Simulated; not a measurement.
# TeCu2Na2O6, a composed functional: a self-consistent calculation at fixed positions

Program: an electronic-structure code (development build), plane waves with its own PAW datasets. The cell matches entry 4309206 of the Crystallography Open Database, at 0.975 times its volume per atom.

## Input

Lengths are in Å, energies in eV and positions fractional. Keys for the starting density, mixing and convergence are left out.

```yaml
crystal:
  lattice:
    - [2.82919388, 4.30143182, 0.0]
    - [2.82919388, -4.30143182, 0.0]
    - [2.37065414, 0.0, -5.39027901]
  atoms:
    - { symbol: Te, position: [0.0, 0.0, 0.0] }
    - { symbol: Cu, position: [0.66475, 0.33525, 0.0] }
    - { symbol: Cu, position: [0.33525, 0.66475, 0.0] }
    - { symbol: Na, position: [0.18392, 0.81608, 0.5] }
    - { symbol: Na, position: [0.81608, 0.18392, 0.5] }
    - { symbol: O, position: [0.3568, 0.0304, 0.7879] }
    - { symbol: O, position: [0.9696, 0.6432, 0.2121] }
    - { symbol: O, position: [0.6432, 0.9696, 0.2121] }
    - { symbol: O, position: [0.0304, 0.3568, 0.7879] }
    - { symbol: O, position: [0.7574, 0.7574, 0.836] }
    - { symbol: O, position: [0.2426, 0.2426, 0.164] }
kpoints:
  mp_grid: { grid: [4, 4, 4], shift: [0.0, 0.0, 0.5] }
magnetization:
  spin_polarized: false
scf:
  occupations: { method: fermi_dirac }
  lower_state_search: "off"
hamiltonian:
  pseudopotentials: { kind: paw }
  xc: { exchange: pbe, correlation: pbe }
basis:
  ecutwfc: 420
```

## Result

- Free energy: -26604.3530 eV per cell, -2418.5775 eV per atom (its zero depends on the PAW datasets)
- Energy extrapolated to zero smearing: -26604.2705 eV per cell
- Valence electrons: 108
- k-points at the start of the run: 20
- Spin: not polarised

Electrons near each atom are the smooth valence density's integral over a sphere (radii in Å: Te 1.40, Cu 1.40, Na 1.40, O 0.95). The spheres may overlap, only waves up to 11 Å⁻¹ are summed, and the values aren't ionic charges.

| Atom | Electrons |
|---|---|
| Te 1 | 15.44 |
| Cu 2 | 19.01 |
| Cu 3 | 19.01 |
| Na 4 | 8.49 |
| Na 5 | 8.49 |
| O 6 | 5.75 |
| O 7 | 5.75 |
| O 8 | 5.75 |
| O 9 | 5.75 |
| O 10 | 5.74 |
| O 11 | 5.74 |

Long-wave Fourier components of the smooth valence density, as its integral over the cell times exp(-iG·r), in electrons:

| h k l | d, Å | Re | Im |
|---|---|---|---|
| 0 0 1 | 5.390 | 42.3 | 0.00 |
| 0 1 0 | 4.437 | 5.41 | 0.00 |
| 1 0 0 | 4.437 | 5.41 | 0.00 |
| 1 -1 0 | 4.301 | -13.5 | 0.00 |
| 0 1 1 | 4.212 | -9.01 | 0.00 |
| 1 0 1 | 4.212 | -9.01 | 0.00 |
| 1 -1 1 | 3.362 | 7.63 | 0.00 |
| 1 -1 -1 | 3.362 | 7.63 | 0.00 |
| 0 1 -1 | 2.961 | -10.9 | 0.00 |
| 1 0 -1 | 2.961 | -10.9 | 0.00 |
| 1 1 1 | 2.819 | 26.4 | 0.00 |
| 0 1 2 | 2.765 | -7.10 | 0.00 |
| 1 0 2 | 2.765 | -7.10 | 0.00 |
| 0 0 2 | 2.695 | 29.8 | 0.00 |

This state isn't known to be the ground state.
